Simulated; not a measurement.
# Na2Au2F4, a composed functional: a self-consistent calculation at fixed positions

Program: an electronic-structure code (development build), plane waves with its own PAW datasets. The cell is a known structure type with other elements put in, then strained and with its atoms displaced. It was generated, and needn't be a real material.

## Input

Lengths are in Å, energies in eV and positions fractional. Keys for the starting density, mixing and convergence are left out.

```yaml
crystal:
  lattice:
    - [4.05861, -0.029684, -0.054858]
    - [2.072636, -5.899695, -0.02257]
    - [0.080056, 0.004858, -5.932369]
  atoms:
    - { symbol: Na, position: [0.335347, 0.357292, 0.740654] }
    - { symbol: Na, position: [0.679541, 0.638178, 0.270065] }
    - { symbol: Au, position: [0.982118, 0.034236, 0.754715] }
    - { symbol: Au, position: [0.076182, 0.972892, 0.272622] }
    - { symbol: F, position: [0.125975, 0.750647, 0.00152] }
    - { symbol: F, position: [0.863554, 0.250929, 0.501732] }
    - { symbol: F, position: [0.907995, 0.2342, 0.987327] }
    - { symbol: F, position: [0.107522, 0.763753, 0.50372] }
kpoints:
  mp_grid: { grid: [4, 2, 2], shift: [0, 0, 0] }
magnetization:
  spin_polarized: false
scf:
  occupations: { method: methfessel_paxton, width: 0.0218 }
hamiltonian:
  pseudopotentials: { kind: paw }
  xc:
    exchange: pbe
    correlation: pbe
    exx: { coeff: 0.36, omega: 0.281 }
basis:
  ecutwfc: 420
```

## Result

The hybrid ran on the mesh above. Its free energy and density were then corrected to a 5×3×3 mesh, by adding the change that a PBE run showed between the two meshes.

- Free energy: -32507.2172 eV per cell, -4063.4021 eV per atom (its zero depends on the PAW datasets)
- Valence electrons: 84
- k-points at the start of the run: 12
- Spin: not polarised

Electrons near each atom are the smooth valence density's integral over a sphere (radii in Å: Na 1.40, Au 1.40, F 0.96). The spheres may overlap, only waves up to 11 Å⁻¹ are summed, and the values aren't ionic charges.

| Atom | Electrons |
|---|---|
| Na 1 | 8.22 |
| Na 2 | 8.22 |
| Au 3 | 18.49 |
| Au 4 | 18.26 |
| F 5 | 6.77 |
| F 6 | 6.84 |
| F 7 | 6.88 |
| F 8 | 6.86 |

Long-wave Fourier components of the smooth valence density, as its integral over the cell times exp(-iG·r), in electrons:

| h k l | d, Å | Re | Im |
|---|---|---|---|
| 0 0 1 | 5.931 | -3.30 | 0.92 |
| 0 1 0 | 5.884 | 23.6 | -0.83 |
| 0 1 -1 | 4.181 | -18.1 | -0.81 |
| 0 1 1 | 4.173 | 16.8 | -0.35 |
| 1 1 0 | 3.853 | 38.8 | -5.61 |
| 1 0 0 | 3.818 | 37.5 | -4.78 |
| 1 1 1 | 3.269 | -16.2 | 1.62 |
| 1 0 1 | 3.249 | 4.60 | 0.03 |
| 1 1 -1 | 3.195 | 13.3 | -1.20 |
| 1 0 -1 | 3.173 | -4.65 | -2.66 |
| 0 0 2 | 2.965 | -14.1 | 5.26 |
| 0 2 0 | 2.942 | -2.80 | -1.06 |
| 1 2 0 | 2.841 | 19.4 | -5.21 |
| 1 -1 0 | 2.800 | 18.5 | -3.93 |

This state isn't known to be the ground state.
